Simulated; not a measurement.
# Pd2LaAl3, a composed functional: a self-consistent calculation at fixed positions

Program: an electronic-structure code (development build), plane waves with its own PAW datasets. The cell matches entry 1522022 of the Crystallography Open Database, at 0.984 times its volume per atom.

## Input

Lengths are in Å, energies in eV and positions fractional. Keys for the starting density, mixing and convergence are left out.

```yaml
crystal:
  lattice:
    - [5.479071, 0.0, 0.0]
    - [-2.739536, 4.745018, 0.0]
    - [0.0, 0.0, 4.204359]
  atoms:
    - { symbol: Pd, position: [0.3333, 0.6667, 0.0] }
    - { symbol: Pd, position: [0.6666, 0.3333, 0.0] }
    - { symbol: La, position: [0.0, 0.0, 0.0] }
    - { symbol: Al, position: [0.5, 0.0, 0.5] }
    - { symbol: Al, position: [0.5, 0.5, 0.5] }
    - { symbol: Al, position: [0.0, 0.5, 0.5] }
kpoints:
  mp_grid: { grid: [4, 4, 4], shift: [0.0, 0.0, 0.0] }
magnetization:
  spin_polarized: false
scf:
  occupations: { method: fermi_dirac }
  lower_state_search: "off"
hamiltonian:
  pseudopotentials: { kind: paw }
  xc: { exchange: r2scan, correlation: pbe }
basis:
  ecutwfc: 500
```

## Result

- Free energy: -21860.6441 eV per cell, -3643.4407 eV per atom (its zero depends on the PAW datasets)
- Energy extrapolated to zero smearing: -21860.5705 eV per cell
- Valence electrons: 56
- k-points at the start of the run: 21
- Spin: not polarised

Electrons near each atom are the smooth valence density's integral over a sphere (radii in Å: Pd 1.40, La 1.40, Al 1.40). The spheres may overlap, only waves up to 11 Å⁻¹ are summed, and the values aren't ionic charges.

| Atom | Electrons |
|---|---|
| Pd 1 | 17.50 |
| Pd 2 | 17.50 |
| La 3 | 8.20 |
| Al 4 | 2.27 |
| Al 5 | 2.27 |
| Al 6 | 2.27 |

Long-wave Fourier components of the smooth valence density, as its integral over the cell times exp(-iG·r), in electrons:

| h k l | d, Å | Re | Im |
|---|---|---|---|
| 0 1 0 | 4.745 | -9.60 | 0.00 |
| 1 0 0 | 4.745 | -9.61 | 0.00 |
| 1 -1 0 | 4.745 | -9.61 | 0.00 |
| 0 0 1 | 4.204 | 31.0 | 0.00 |
| 0 1 1 | 3.147 | -7.21 | 0.00 |
| 0 1 -1 | 3.147 | -7.21 | 0.00 |
| 1 -1 1 | 3.147 | -7.22 | 0.00 |
| 1 -1 -1 | 3.147 | -7.22 | 0.00 |
| 1 0 1 | 3.147 | -7.22 | 0.00 |
| 1 0 -1 | 3.147 | -7.22 | 0.00 |
| 1 1 0 | 2.740 | 24.6 | 0.01 |
| 1 -2 0 | 2.740 | 24.6 | 0.01 |
| 2 -1 0 | 2.740 | 24.6 | 0.01 |
| 0 2 0 | 2.373 | -6.84 | 0.00 |

This state isn't known to be the ground state.
